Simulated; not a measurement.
# Li4Cr2Cl8, PBE: a self-consistent calculation at fixed positions

Program: an electronic-structure code (development build), plane waves with its own PAW datasets. The cell is disordered. It was generated, and needn't be a real material.

## Input

Lengths are in Å, energies in eV and positions fractional. Keys for the starting density, mixing and convergence are left out.

```yaml
crystal:
  lattice:
    - [7.229673, 0.234842, -0.147987]
    - [-0.128323, 7.063204, -0.230362]
    - [0.190974, 0.315995, 5.953203]
  atoms:
    - { symbol: Li, position: [0.149567, 0.73725, 0.882387] }
    - { symbol: Li, position: [0.432153, 0.689783, 0.506729] }
    - { symbol: Li, position: [0.144661, 0.440846, 0.280828] }
    - { symbol: Li, position: [0.240906, 0.060706, 0.572201] }
    - { symbol: Cr, position: [0.781293, 0.563095, 0.774567] }
    - { symbol: Cr, position: [0.387391, 0.378274, 0.855054] }
    - { symbol: Cl, position: [0.505008, 0.725048, 0.051322] }
    - { symbol: Cl, position: [0.048858, 0.179291, 0.952433] }
    - { symbol: Cl, position: [0.875505, 0.948185, 0.660504] }
    - { symbol: Cl, position: [0.711768, 0.24597, 0.077211] }
    - { symbol: Cl, position: [0.700291, 0.24622, 0.51053] }
    - { symbol: Cl, position: [0.945149, 0.905337, 0.230593] }
    - { symbol: Cl, position: [0.354825, 0.048358, 0.130195] }
    - { symbol: Cl, position: [0.771567, 0.574716, 0.290962] }
kpoints:
  mp_grid: { grid: [3, 3, 3], shift: [0.0, 0.5, 0.5] }
magnetization:
  spin_polarized: false
scf:
  occupations: { method: fermi_dirac }
  lower_state_search: "off"
hamiltonian:
  pseudopotentials: { kind: paw }
  xc: pbe
basis:
  ecutwfc: 420
```

## Result

- Free energy: -16205.7802 eV per cell, -1157.5557 eV per atom (its zero depends on the PAW datasets)
- Energy extrapolated to zero smearing: -16205.3678 eV per cell
- Valence electrons: 96
- k-points at the start of the run: 14
- Spin: not polarised

Electrons near each atom are the smooth valence density's integral over a sphere (radii in Å: Li 1.40, Cr 1.40, Cl 1.28). The spheres may overlap, only waves up to 11 Å⁻¹ are summed, and the values aren't ionic charges.

| Atom | Electrons |
|---|---|
| Li 1 | 2.43 |
| Li 2 | 2.35 |
| Li 3 | 2.28 |
| Li 4 | 2.32 |
| Cr 5 | 12.57 |
| Cr 6 | 12.64 |
| Cl 7 | 6.15 |
| Cl 8 | 6.13 |
| Cl 9 | 6.14 |
| Cl 10 | 6.13 |
| Cl 11 | 6.10 |
| Cl 12 | 6.13 |
| Cl 13 | 6.18 |
| Cl 14 | 6.16 |

Long-wave Fourier components of the smooth valence density, as its integral over the cell times exp(-iG·r), in electrons:

| h k l | d, Å | Re | Im |
|---|---|---|---|
| 1 0 0 | 7.234 | -2.66 | 14.7 |
| 0 1 0 | 7.066 | -8.69 | -6.36 |
| 0 0 1 | 5.963 | 17.0 | 8.97 |
| 1 1 0 | 5.092 | 5.44 | -4.76 |
| 1 -1 0 | 5.018 | 16.8 | -13.6 |
| 1 0 1 | 4.631 | -7.40 | -10.4 |
| 0 1 1 | 4.602 | 0.10 | -17.7 |
| 1 0 -1 | 4.572 | -4.39 | -7.13 |
| 0 1 -1 | 4.514 | -6.90 | 7.85 |
| 1 1 1 | 3.918 | -5.56 | -2.71 |
| 1 -1 -1 | 3.849 | 2.36 | -10.1 |
| 1 -1 1 | 3.830 | 9.50 | 12.9 |
| 1 1 -1 | 3.829 | 2.15 | -2.90 |
| 2 0 0 | 3.617 | -10.9 | 16.6 |

This state isn't known to be the ground state.
